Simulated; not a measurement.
# NiSnU, RPBE: a self-consistent calculation at fixed positions

Program: an electronic-structure code (development build), plane waves with its own PAW datasets. The cell matches entry 1539410 of the Crystallography Open Database, at 1.024 times its volume per atom.

## Input

Lengths are in Å, energies in eV and positions fractional. Keys for the starting density, mixing and convergence are left out.

```yaml
crystal:
  lattice:
    - [0.0, 3.21755872, 3.21755872]
    - [3.21755872, 0.0, 3.21755872]
    - [3.21755872, 3.21755872, 0.0]
  atoms:
    - { symbol: Ni, position: [0.0, 0.0, 0.0] }
    - { symbol: Sn, position: [0.25, 0.25, 0.25] }
    - { symbol: U, position: [0.5, 0.5, 0.5] }
kpoints:
  mp_grid: { grid: [5, 5, 5], shift: [0.0, 0.0, 0.0] }
magnetization:
  spin_polarized: false
scf:
  occupations: { method: fermi_dirac, width: 0.0582 }
  lower_state_search: "off"
hamiltonian:
  pseudopotentials: { kind: paw }
  xc: rpbe
basis:
  ecutwfc: 420
```

## Result

- Free energy: -25984.5561 eV per cell, -8661.5187 eV per atom (its zero depends on the PAW datasets)
- Energy extrapolated to zero smearing: -25984.4678 eV per cell
- Valence electrons: 46
- k-points at the start of the run: 10
- Spin: not polarised

Electrons near each atom are the smooth valence density's integral over a sphere (radii in Å: Ni 1.38, Sn 1.40, U 1.40). The spheres may overlap, only waves up to 11 Å⁻¹ are summed, and the values aren't ionic charges.

| Atom | Electrons |
|---|---|
| Ni 1 | 17.42 |
| Sn 2 | 12.79 |
| U 3 | 11.03 |

Long-wave Fourier components of the smooth valence density, as the integral over the cell of the density times exp(-iG·r), in electrons:

| h k l | d, Å | Re | Im |
|---|---|---|---|
| 0 0 1 | 3.715 | 7.55 | -9.60 |
| 0 1 0 | 3.715 | 7.55 | -9.60 |
| 1 0 0 | 3.715 | 7.55 | -9.60 |
| 1 1 1 | 3.715 | 7.55 | 9.60 |
| 0 1 1 | 3.218 | 11.4 | 0.00 |
| 1 0 1 | 3.218 | 11.4 | 0.00 |
| 1 1 0 | 3.218 | 11.4 | 0.00 |
| 0 1 -1 | 2.275 | 20.7 | 0.00 |
| 1 0 -1 | 2.275 | 20.7 | 0.00 |
| 1 1 2 | 2.275 | 20.7 | 0.00 |
| 1 -1 0 | 2.275 | 20.7 | 0.00 |
| 1 2 1 | 2.275 | 20.7 | 0.00 |
| 2 1 1 | 2.275 | 20.7 | 0.00 |
| 0 1 2 | 1.940 | 8.32 | 4.90 |

This state isn't known to be the ground state. Spin polarisation was switched off, and a magnetic state may lie much lower.
